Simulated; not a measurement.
# O3VCr, PBE0: a self-consistent calculation at fixed positions

Program: an electronic-structure code (development build), plane waves with its own PAW datasets. The cell is a known structure type with other elements put in, at an estimated volume, with no exact symmetry. It was generated, and needn't be a real material.

## Input

Lengths are in Å, energies in eV and positions fractional. Keys for the starting density, mixing and convergence are left out.

```yaml
crystal:
  lattice:
    - [4.88150855, 0.0, 0.0]
    - [2.33440488, 4.77144178, 0.0]
    - [-2.36598746, 1.12749796, 4.06078825]
  atoms:
    - { symbol: O, position: [0.3546, 0.2248, 0.9717], spin: 0.0 }
    - { symbol: V, position: [0.2087, 0.9368, 0.852], spin: 2.0 }
    - { symbol: O, position: [0.0112, 0.7636, 0.5628], spin: 0.0 }
    - { symbol: O, position: [0.2734, 0.7679, 0.2073], spin: 0.0 }
    - { symbol: Cr, position: [0.2214, 0.429, 0.3612], spin: -3.0 }
kpoints:
  mp_grid: { grid: [3, 2, 3], shift: [0, 0, 0] }
magnetization:
  spin_polarized: true
scf:
  occupations: { method: gaussian, width: 0.0115 }
hamiltonian:
  pseudopotentials: { kind: paw }
  xc: pbe0
basis:
  ecutwfc: 420
```

## Result

The hybrid ran on the mesh above. Its free energy and density were then corrected to a 5×4×5 mesh, by adding the change that a PBE run showed between the two meshes.

- Free energy: -7988.3950 eV per cell, -1597.6790 eV per atom (its zero depends on the PAW datasets)
- Valence electrons: 45
- k-points at the start of the run: 10
- Spin: collinear
- Total spin moment of the cell: about -3.0 μB

Electrons near each atom are the smooth valence density's integral over a sphere (radii in Å: O 0.95, V 1.40, Cr 1.40). The spheres may overlap, only waves up to 11 Å⁻¹ are summed, and the values aren't ionic charges. The spin moments are the program's own, from other spheres that don't overlap.

| Atom | Electrons | Spin moment, μB |
|---|---|---|
| O 1 | 5.54 | -0.04 |
| V 2 | 12.98 | 0.68 |
| O 3 | 5.64 | -0.06 |
| O 4 | 5.65 | -0.05 |
| Cr 5 | 12.67 | -3.24 |

Long-wave Fourier components of the smooth valence density, as its integral over the cell times exp(-iG·r), in electrons:

| h k l | d, Å | Re | Im |
|---|---|---|---|
| 0 1 0 | 4.598 | 1.11 | 4.61 |
| 0 0 1 | 4.061 | 0.67 | -2.64 |
| 1 0 -1 | 4.022 | -3.19 | -6.71 |
| 1 1 0 | 4.021 | 0.84 | 7.60 |
| 1 0 0 | 3.684 | 5.42 | -28.4 |
| 1 1 -1 | 3.566 | -5.12 | -16.0 |
| 0 1 1 | 3.551 | 9.04 | 10.0 |
| 0 1 -1 | 2.705 | 11.8 | -14.1 |
| 1 -1 -1 | 2.676 | -15.1 | -10.9 |
| 1 2 0 | 2.629 | 12.8 | 0.96 |
| 1 1 1 | 2.452 | 9.42 | -6.39 |
| 2 1 -1 | 2.439 | -7.93 | -4.59 |
| 1 0 -2 | 2.416 | -13.0 | 3.57 |
| 1 -1 0 | 2.356 | 0.02 | -5.26 |

This state isn't known to be the ground state. A hybrid can settle in a wrong state on a partly filled d or f shell, so these values are doubtful.
